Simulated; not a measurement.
# SSc, PBE: a self-consistent calculation at fixed positions

Program: an electronic-structure code (development build), plane waves with its own PAW datasets. The cell is a known structure type with other elements put in, at an estimated volume. It was generated, and needn't be a real material.

## Input

Lengths are in Å, energies in eV and positions fractional. Keys for the starting density, mixing and convergence are left out.

```yaml
crystal:
  lattice:
    - [0.0, 2.60399, 2.60399]
    - [2.60399, 0.0, 2.60399]
    - [2.60399, 2.60399, 0.0]
  atoms:
    - { symbol: S, position: [0.5, 0.5, 0.5] }
    - { symbol: Sc, position: [0.0, 0.0, 0.0] }
kpoints:
  mp_grid: { grid: [6, 6, 6], shift: [0.0, 0.0, 0.0] }
magnetization:
  spin_polarized: false
scf:
  occupations: { method: fermi_dirac }
  lower_state_search: "off"
hamiltonian:
  pseudopotentials: { kind: paw }
  xc: pbe
basis:
  ecutwfc: 420
```

## Result

- Free energy: -3041.6754 eV per cell, -1520.8377 eV per atom (its zero depends on the PAW datasets)
- Energy extrapolated to zero smearing: -3041.6605 eV per cell
- Valence electrons: 17
- k-points at the start of the run: 16
- Spin: not polarised

Electrons near each atom are the smooth valence density's integral over a sphere (radii in Å: S 1.32, Sc 1.40). The spheres may overlap, only waves up to 11 Å⁻¹ are summed, and the values aren't ionic charges.

| Atom | Electrons |
|---|---|
| S 1 | 5.55 |
| Sc 2 | 9.68 |

Long-wave Fourier components of the smooth valence density, as its integral over the cell times exp(-iG·r), in electrons:

| h k l | d, Å | Re | Im |
|---|---|---|---|
| 0 0 1 | 3.007 | 3.68 | 0.00 |
| 0 1 0 | 3.007 | 3.68 | 0.00 |
| 1 0 0 | 3.007 | 3.68 | 0.00 |
| 1 1 1 | 3.007 | 3.68 | 0.00 |
| 0 1 1 | 2.604 | 7.55 | 0.00 |
| 1 0 1 | 2.604 | 7.55 | 0.00 |
| 1 1 0 | 2.604 | 7.55 | 0.00 |
| 0 1 -1 | 1.841 | 4.11 | 0.00 |
| 1 0 -1 | 1.841 | 4.11 | 0.00 |
| 1 1 2 | 1.841 | 4.11 | 0.00 |
| 1 2 1 | 1.841 | 4.11 | 0.00 |
| 1 -1 0 | 1.841 | 4.11 | 0.00 |
| 2 1 1 | 1.841 | 4.11 | 0.00 |
| 0 1 2 | 1.570 | 2.64 | 0.00 |

This state isn't known to be the ground state.
